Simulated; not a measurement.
# NbO8K3, r2SCAN: a self-consistent calculation at fixed positions

Program: an electronic-structure code (development build), plane waves with its own PAW datasets. The cell matches entry 7713316 of the Crystallography Open Database, at 1.030 times its volume per atom.

## Input

Lengths are in Å, energies in eV and positions fractional. Keys for the starting density, mixing and convergence are left out.

```yaml
crystal:
  lattice:
    - [-3.426086, 3.426086, 3.924371]
    - [3.426086, -3.426086, 3.924371]
    - [3.426086, 3.426086, -3.924371]
  atoms:
    - { symbol: Nb, position: [0.0, 0.0, 0.0] }
    - { symbol: O, position: [0.66945, 0.66945, 0.72062] }
    - { symbol: O, position: [0.33055, 0.05117, 0.0] }
    - { symbol: O, position: [0.94883, 0.94883, 0.27938] }
    - { symbol: O, position: [0.05117, 0.33055, 0.0] }
    - { symbol: O, position: [0.76732, 0.76732, 0.57304] }
    - { symbol: O, position: [0.23268, 0.80572, 0.0] }
    - { symbol: O, position: [0.19428, 0.19428, 0.42696] }
    - { symbol: O, position: [0.80572, 0.23268, 0.0] }
    - { symbol: K, position: [0.75, 0.25, 0.5] }
    - { symbol: K, position: [0.25, 0.75, 0.5] }
    - { symbol: K, position: [0.5, 0.5, 0.0] }
kpoints:
  mp_grid: { grid: [4, 4, 4], shift: [0.5, 0.5, 0.5] }
magnetization:
  spin_polarized: false
scf:
  occupations: { method: cold, width: 0.1478 }
  lower_state_search: "off"
hamiltonian:
  pseudopotentials: { kind: paw }
  xc: r2scan
basis:
  ecutwfc: 500
```

## Result

- Free energy: -13737.2810 eV per cell, -1144.7734 eV per atom (its zero depends on the PAW datasets)
- Energy extrapolated to zero smearing: -13737.2810 eV per cell
- Valence electrons: 88
- k-points at the start of the run: 11
- Spin: not polarised

Electrons near each atom are the smooth valence density's integral over a sphere (radii in Å: Nb 1.40, O 0.95, K 1.40). The spheres may overlap, only waves up to 11 Å⁻¹ are summed, and the values aren't ionic charges.

| Atom | Electrons |
|---|---|
| Nb 1 | 12.01 |
| O 2 | 5.68 |
| O 3 | 5.68 |
| O 4 | 5.68 |
| O 5 | 5.68 |
| O 6 | 5.64 |
| O 7 | 5.64 |
| O 8 | 5.64 |
| O 9 | 5.64 |
| K 10 | 7.85 |
| K 11 | 7.85 |
| K 12 | 7.84 |

Long-wave Fourier components of the smooth valence density, as its integral over the cell times exp(-iG·r), in electrons:

| h k l | d, Å | Re | Im |
|---|---|---|---|
| 0 1 0 | 5.162 | 12.8 | 0.00 |
| 0 1 -1 | 5.162 | 12.8 | 0.00 |
| 1 0 0 | 5.162 | 12.8 | 0.00 |
| 1 0 -1 | 5.162 | 12.8 | 0.00 |
| 1 -1 0 | 4.845 | 12.5 | 0.00 |
| 0 0 1 | 4.845 | 12.5 | 0.00 |
| 1 1 -1 | 3.924 | 6.83 | 0.00 |
| 1 -1 -1 | 3.426 | 3.91 | 0.00 |
| 1 -1 1 | 3.426 | 3.91 | 0.00 |
| 0 2 -1 | 3.050 | 17.6 | 10.9 |
| 1 1 0 | 3.050 | 17.6 | -10.9 |
| 1 1 -2 | 3.050 | 17.6 | -10.9 |
| 2 0 -1 | 3.050 | 17.6 | 10.9 |
| 0 1 1 | 2.854 | -2.64 | -12.8 |

This state isn't known to be the ground state.
